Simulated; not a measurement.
# Mn2O6La2, PBE: a self-consistent calculation at fixed positions

Program: an electronic-structure code (development build), plane waves with its own PAW datasets. The cell is a known structure type with other elements put in, at an estimated volume. It was generated, and needn't be a real material.

## Input

Lengths are in Å, energies in eV and positions fractional. Keys for the starting density, mixing and convergence are left out.

```yaml
crystal:
  lattice:
    - [4.11359221, 0.0, 0.0]
    - [0.0, 4.11359221, 0.0]
    - [0.0, 0.0, 8.22718442]
  atoms:
    - { symbol: Mn, position: [0.0, 0.0, 0.0], spin: 4.5 }
    - { symbol: Mn, position: [0.0, 0.0, 0.5], spin: 4.5 }
    - { symbol: O, position: [0.5, 0.0, 0.0] }
    - { symbol: O, position: [0.5, 0.0, 0.5] }
    - { symbol: O, position: [0.0, 0.5, 0.0] }
    - { symbol: O, position: [0.0, 0.5, 0.5] }
    - { symbol: O, position: [0.0, 0.0, 0.25] }
    - { symbol: O, position: [0.0, 0.0, 0.75] }
    - { symbol: La, position: [0.5, 0.5, 0.25] }
    - { symbol: La, position: [0.5, 0.5, 0.75] }
kpoints:
  mp_grid: { grid: [5, 5, 3], shift: [0.0, 0.0, 0.5] }
magnetization:
  spin_polarized: true
scf:
  occupations: { method: fermi_dirac }
hamiltonian:
  pseudopotentials: { kind: paw }
  xc: pbe
basis:
  ecutwfc: 420
```

## Result

- Free energy: -23712.0557 eV per cell, -2371.2056 eV per atom (its zero depends on the PAW datasets)
- Energy extrapolated to zero smearing: -23712.0243 eV per cell
- Valence electrons: 88
- k-points at the start of the run: 12
- Spin: collinear
- Total spin moment of the cell: about 8.0 μB

Electrons near each atom are the smooth valence density's integral over a sphere (radii in Å: Mn 1.40, O 0.95, La 1.40). The spheres may overlap, only waves up to 11 Å⁻¹ are summed, and the values aren't ionic charges. The spin moments are the program's own, from other spheres that don't overlap.

| Atom | Electrons | Spin moment, μB |
|---|---|---|
| Mn 1 | 14.67 | 3.37 |
| Mn 2 | 14.67 | 3.37 |
| O 3 | 5.61 | 0.04 |
| O 4 | 5.61 | 0.04 |
| O 5 | 5.61 | 0.04 |
| O 6 | 5.61 | 0.04 |
| O 7 | 5.60 | 0.04 |
| O 8 | 5.60 | 0.04 |
| La 9 | 7.96 | 0.02 |
| La 10 | 7.96 | 0.02 |

Long-wave Fourier components of the smooth valence density, as its integral over the cell times exp(-iG·r), in electrons:

| h k l | d, Å | Re | Im |
|---|---|---|---|
| 0 0 2 | 4.114 | 22.3 | 0.00 |
| 0 1 0 | 4.114 | 22.3 | 0.00 |
| 1 0 0 | 4.114 | 22.3 | 0.00 |
| 0 1 2 | 2.909 | 18.8 | 0.00 |
| 0 1 -2 | 2.909 | 18.8 | 0.00 |
| 1 0 2 | 2.909 | 18.8 | 0.00 |
| 1 0 -2 | 2.909 | 18.8 | 0.00 |
| 1 1 0 | 2.909 | 18.8 | 0.00 |
| 1 -1 0 | 2.909 | 18.8 | 0.00 |
| 1 1 2 | 2.375 | -9.71 | 0.00 |
| 1 1 -2 | 2.375 | -9.71 | 0.00 |
| 1 -1 2 | 2.375 | -9.71 | 0.00 |
| 1 -1 -2 | 2.375 | -9.71 | 0.00 |
| 0 0 4 | 2.057 | 37.2 | 0.00 |

This state isn't known to be the ground state.
